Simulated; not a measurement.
# ThSb, a composed functional: a self-consistent calculation at fixed positions

Program: an electronic-structure code (development build), plane waves with its own PAW datasets. The cell is a known structure type with other elements put in, at an estimated volume. It was generated, and needn't be a real material.

## Input

Lengths are in Å, energies in eV and positions fractional. Keys for the starting density, mixing and convergence are left out.

```yaml
crystal:
  lattice:
    - [0.0, 3.144911, 3.144911]
    - [3.144911, 0.0, 3.144911]
    - [3.144911, 3.144911, 0.0]
  atoms:
    - { symbol: Th, position: [0.0, 0.0, 0.0] }
    - { symbol: Sb, position: [0.5, 0.5, 0.5] }
kpoints:
  mp_grid: { grid: [5, 5, 5], shift: [0.0, 0.0, 0.0] }
magnetization:
  spin_polarized: false
scf:
  occupations: { method: fermi_dirac }
  lower_state_search: "off"
hamiltonian:
  pseudopotentials: { kind: paw }
  xc:
    exchange: { pbe: { weight: 1.0, kappa: 0.905, mu: 0.1364 } }
    correlation: lyp
basis:
  ecutwfc: 420
```

## Result

- Free energy: -19456.8783 eV per cell, -9728.4392 eV per atom (its zero depends on the PAW datasets)
- Energy extrapolated to zero smearing: -19456.8561 eV per cell
- Valence electrons: 27
- k-points at the start of the run: 10
- Spin: not polarised

Electrons near each atom are the smooth valence density's integral over a sphere (radii in Å: Th 1.40, Sb 1.40). The spheres may overlap, only waves up to 11 Å⁻¹ are summed, and the values aren't ionic charges.

| Atom | Electrons |
|---|---|
| Th 1 | 8.55 |
| Sb 2 | 13.42 |

Long-wave Fourier components of the smooth valence density, as its integral over the cell times exp(-iG·r), in electrons:

| h k l | d, Å | Re | Im |
|---|---|---|---|
| 0 0 1 | 3.631 | -5.04 | 0.00 |
| 0 1 0 | 3.631 | -5.04 | 0.00 |
| 1 0 0 | 3.631 | -5.04 | 0.00 |
| 1 1 1 | 3.631 | -5.04 | 0.00 |
| 0 1 1 | 3.145 | 13.4 | 0.00 |
| 1 0 1 | 3.145 | 13.4 | 0.00 |
| 1 1 0 | 3.145 | 13.4 | 0.00 |
| 0 1 -1 | 2.224 | 8.28 | 0.00 |
| 1 0 -1 | 2.224 | 8.28 | 0.00 |
| 1 1 2 | 2.224 | 8.28 | 0.00 |
| 1 -1 0 | 2.224 | 8.28 | 0.00 |
| 1 2 1 | 2.224 | 8.28 | 0.00 |
| 2 1 1 | 2.224 | 8.28 | 0.00 |
| 0 1 2 | 1.897 | -4.60 | 0.00 |

This state isn't known to be the ground state.
